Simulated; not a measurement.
# Be2O2, a composed functional: a self-consistent calculation at fixed positions

Program: an electronic-structure code (development build), plane waves with its own PAW datasets. The cell is disordered. It was generated, and needn't be a real material.

## Input

Lengths are in Å, energies in eV and positions fractional. Keys for the starting density, mixing and convergence are left out.

```yaml
crystal:
  lattice:
    - [3.094907, 0.339337, -0.643333]
    - [-0.000272, 2.758908, 0.123058]
    - [-0.101666, -0.880484, 3.316303]
  atoms:
    - { symbol: Be, position: [0.099602, 0.141526, 0.657261] }
    - { symbol: Be, position: [0.671891, 0.721222, 0.831476] }
    - { symbol: O, position: [0.65166, 0.324927, 0.220635] }
    - { symbol: O, position: [0.149896, 0.539122, 0.2725] }
kpoints:
  mp_grid: { grid: [6, 7, 6], shift: [0.5, 0.5, 0.5] }
magnetization:
  spin_polarized: false
scf:
  occupations: { method: fermi_dirac }
  lower_state_search: "off"
hamiltonian:
  pseudopotentials: { kind: paw }
  xc: { exchange: r2scan, correlation: pbe }
basis:
  ecutwfc: 500
```

## Result

- Free energy: -1316.3650 eV per cell, -329.0912 eV per atom (its zero depends on the PAW datasets)
- Energy extrapolated to zero smearing: -1316.3454 eV per cell
- Valence electrons: 16
- k-points at the start of the run: 126
- Spin: not polarised

Electrons near each atom are the smooth valence density's integral over a sphere (radii in Å: Be 1.31, O 0.95). The spheres may overlap, only waves up to 11 Å⁻¹ are summed, and the values aren't ionic charges.

| Atom | Electrons |
|---|---|
| Be 1 | 2.45 |
| Be 2 | 2.42 |
| O 3 | 5.69 |
| O 4 | 5.68 |

Long-wave Fourier components of the smooth valence density, as the integral over the cell of the density times exp(-iG·r), in electrons:

| h k l | d, Å | Re | Im |
|---|---|---|---|
| 0 0 1 | 3.258 | 0.15 | -7.81 |
| 1 0 0 | 3.074 | 0.29 | 0.24 |
| 0 1 0 | 2.695 | -5.48 | -2.50 |
| 1 0 -1 | 2.559 | -0.79 | 1.13 |
| 0 1 -1 | 2.311 | 2.40 | -5.59 |
| 1 1 0 | 2.075 | 1.92 | 3.34 |
| 1 1 -1 | 2.065 | -2.59 | 1.56 |
| 1 0 1 | 2.010 | -0.66 | 0.86 |
| 1 -1 0 | 1.981 | -3.67 | -0.73 |
| 0 1 1 | 1.902 | -1.62 | 3.35 |
| 1 -1 -1 | 1.700 | 0.58 | -3.29 |
| 1 -1 1 | 1.686 | -0.44 | 2.04 |
| 0 0 2 | 1.629 | -3.96 | -0.18 |
| 1 0 -2 | 1.606 | -1.27 | -0.84 |

This state isn't known to be the ground state.
